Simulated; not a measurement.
# TlHg, PBE0: a self-consistent calculation at fixed positions

Program: an electronic-structure code (development build), plane waves with its own PAW datasets. The cell is a known structure type with other elements put in, at an estimated volume. It was generated, and needn't be a real material.

## Input

Lengths are in Å, energies in eV and positions fractional. Keys for the starting density, mixing and convergence are left out.

```yaml
crystal:
  lattice:
    - [3.703286, 0.0, 0.0]
    - [0.0, 3.703286, 0.0]
    - [0.0, 0.0, 3.703286]
  atoms:
    - { symbol: Tl, position: [0.5, 0.5, 0.5] }
    - { symbol: Hg, position: [0.0, 0.0, 0.0] }
kpoints:
  mp_grid: { grid: [3, 3, 3], shift: [0, 0, 0] }
magnetization:
  spin_polarized: false
scf:
  occupations: { method: gaussian, width: 0.0748 }
hamiltonian:
  pseudopotentials: { kind: paw }
  xc: pbe0
basis:
  ecutwfc: 420
```

## Result

The hybrid ran on the mesh above. Its free energy and density were then corrected to a 5×5×5 mesh, by adding the change that a PBE run showed between the two meshes.

- Free energy: -25258.2755 eV per cell, -12629.1377 eV per atom (its zero depends on the PAW datasets)
- Valence electrons: 33
- k-points at the start of the run: 4
- Spin: not polarised

Electrons near each atom are the smooth valence density's integral over a sphere (radii in Å: Tl 1.40, Hg 1.40). The spheres may overlap, only waves up to 11 Å⁻¹ are summed, and the values aren't ionic charges.

| Atom | Electrons |
|---|---|
| Tl 1 | 11.26 |
| Hg 2 | 18.58 |

Long-wave Fourier components of the smooth valence density, as its integral over the cell times exp(-iG·r), in electrons:

| h k l | d, Å | Re | Im |
|---|---|---|---|
| 0 0 1 | 3.703 | 6.14 | 0.00 |
| 0 1 0 | 3.703 | 6.14 | 0.00 |
| 1 0 0 | 3.703 | 6.14 | 0.00 |
| 0 1 1 | 2.619 | 16.9 | 0.00 |
| 0 1 -1 | 2.619 | 16.9 | 0.00 |
| 1 0 1 | 2.619 | 16.9 | 0.00 |
| 1 0 -1 | 2.619 | 16.9 | 0.00 |
| 1 1 0 | 2.619 | 16.9 | 0.00 |
| 1 -1 0 | 2.619 | 16.9 | 0.00 |
| 1 1 1 | 2.138 | 4.27 | 0.00 |
| 1 1 -1 | 2.138 | 4.27 | 0.00 |
| 1 -1 1 | 2.138 | 4.27 | 0.00 |
| 1 -1 -1 | 2.138 | 4.27 | 0.00 |
| 0 0 2 | 1.852 | 10.1 | 0.00 |

This state isn't known to be the ground state.
